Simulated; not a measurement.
# BOH2Br, a composed functional: a self-consistent calculation at fixed positions

Program: an electronic-structure code (development build), plane waves with its own PAW datasets. The system is an isolated atom, molecule or cluster in a periodic box.

## Input

Lengths are in Å, energies in eV and positions fractional. Keys for the starting density, mixing and convergence are left out.

```yaml
crystal:
  lattice:
    - [11.471282, 0.0, 0.0]
    - [0.0, 12.36746, 0.0]
    - [0.0, 0.0, 11.897027]
  atoms:
    - { symbol: B, position: [0.474105886, 0.572592137, 0.470918662] }
    - { symbol: O, position: [0.42094855, 0.538300778, 0.594115435] }
    - { symbol: H, position: [0.57905145, 0.579310181, 0.45317323] }
    - { symbol: H, position: [0.423758632, 0.609554441, 0.405884565] }
    - { symbol: Br, position: [0.426025069, 0.390445559, 0.574760909] }
kpoints:
  mp_grid: { grid: [1, 1, 1], shift: [0.0, 0.0, 0.0] }
magnetization:
  spin_polarized: false
scf:
  occupations: { method: fermi_dirac, width: 0.051 }
  lower_state_search: "off"
hamiltonian:
  pseudopotentials: { kind: paw }
  xc: { exchange: r2scan, correlation: pbesol }
basis:
  ecutwfc: 500
```

## Result

- Free energy: -3555.2612 eV per cell, -711.0522 eV per atom (its zero depends on the PAW datasets)
- Energy extrapolated to zero smearing: -3555.2612 eV per cell
- Valence electrons: 18
- k-points at the start of the run: 1
- Spin: not polarised

Electrons near each atom are the smooth valence density's integral over a sphere (radii in Å: B 1.15, O 0.95, H 0.66, Br 1.40). The spheres may overlap, only waves up to 11 Å⁻¹ are summed, and the values aren't ionic charges.

| Atom | Electrons |
|---|---|
| B 1 | 3.17 |
| O 2 | 5.64 |
| H 3 | 0.78 |
| H 4 | 0.92 |
| Br 5 | 6.21 |

Long-wave Fourier components of the smooth valence density, as its integral over the cell times exp(-iG·r), in electrons:

| h k l | d, Å | Re | Im |
|---|---|---|---|
| 0 1 0 | 12.367 | -15.1 | -0.47 |
| 0 0 1 | 11.897 | -15.2 | 5.03 |
| 1 0 0 | 11.471 | -15.5 | -6.19 |
| 0 1 1 | 8.574 | 14.4 | -4.02 |
| 0 1 -1 | 8.574 | 11.1 | 4.63 |
| 1 1 0 | 8.410 | 12.1 | 5.41 |
| 1 -1 0 | 8.410 | 13.8 | 4.95 |
| 1 0 1 | 8.258 | 15.7 | 0.89 |
| 1 0 -1 | 8.258 | 10.5 | 9.30 |
| 1 1 1 | 6.868 | -14.0 | -1.23 |
| 1 1 -1 | 6.868 | -6.57 | -7.50 |
| 1 -1 1 | 6.868 | -12.6 | -0.02 |
| 1 -1 -1 | 6.868 | -10.9 | -8.27 |
| 0 2 0 | 6.184 | 8.26 | -0.62 |

This state isn't known to be the ground state.
